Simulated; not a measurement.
# La2Cu2Si2, PBE: a self-consistent calculation at fixed positions

Program: an electronic-structure code (development build), plane waves with its own PAW datasets. The cell matches entry 1542213 of the Crystallography Open Database, at 1.012 times its volume per atom.

## Input

Lengths are in Å, energies in eV and positions fractional. Keys for the starting density, mixing and convergence are left out.

```yaml
crystal:
  lattice:
    - [4.281539, 0.0, 0.0]
    - [-2.140769, 3.707923, 0.0]
    - [0.0, 0.0, 8.185619]
  atoms:
    - { symbol: La, position: [0.0, 0.0, 0.0] }
    - { symbol: La, position: [0.0, 0.0, 0.5] }
    - { symbol: Cu, position: [0.3333, 0.6667, 0.25] }
    - { symbol: Cu, position: [0.6666, 0.3333, 0.75] }
    - { symbol: Si, position: [0.3333, 0.6667, 0.75] }
    - { symbol: Si, position: [0.6666, 0.3333, 0.25] }
kpoints:
  mp_grid: { grid: [5, 5, 3], shift: [0.0, 0.0, 0.0] }
magnetization:
  spin_polarized: false
scf:
  occupations: { method: cold, width: 0.0119 }
  lower_state_search: "off"
hamiltonian:
  pseudopotentials: { kind: paw }
  xc: pbe
basis:
  ecutwfc: 420
```

## Result

- Free energy: -27025.8538 eV per cell, -4504.3090 eV per atom (its zero depends on the PAW datasets)
- Energy extrapolated to zero smearing: -27025.8537 eV per cell
- Valence electrons: 68
- k-points at the start of the run: 18
- Spin: not polarised

Electrons near each atom are the smooth valence density's integral over a sphere (radii in Å: La 1.40, Cu 1.40, Si 1.40). The spheres may overlap, only waves up to 11 Å⁻¹ are summed, and the values aren't ionic charges.

| Atom | Electrons |
|---|---|
| La 1 | 8.20 |
| La 2 | 8.20 |
| Cu 3 | 18.65 |
| Cu 4 | 18.65 |
| Si 5 | 3.37 |
| Si 6 | 3.37 |

Long-wave Fourier components of the smooth valence density, as its integral over the cell times exp(-iG·r), in electrons:

| h k l | d, Å | Re | Im |
|---|---|---|---|
| 0 0 2 | 4.093 | -24.7 | 0.00 |
| 0 1 0 | 3.708 | -6.76 | 0.00 |
| 1 0 0 | 3.708 | -6.77 | -0.01 |
| 1 -1 0 | 3.708 | -6.77 | -0.01 |
| 0 1 1 | 3.378 | 23.9 | 0.00 |
| 0 1 -1 | 3.378 | -23.9 | 0.00 |
| 1 0 1 | 3.378 | -23.9 | -0.01 |
| 1 0 -1 | 3.378 | 23.9 | 0.01 |
| 1 -1 1 | 3.378 | 23.9 | 0.01 |
| 1 -1 -1 | 3.378 | -23.9 | -0.01 |
| 0 1 2 | 2.748 | 21.5 | 0.00 |
| 0 1 -2 | 2.748 | 21.5 | 0.00 |
| 1 0 2 | 2.748 | 21.5 | 0.00 |
| 1 0 -2 | 2.748 | 21.5 | 0.00 |

This state isn't known to be the ground state.
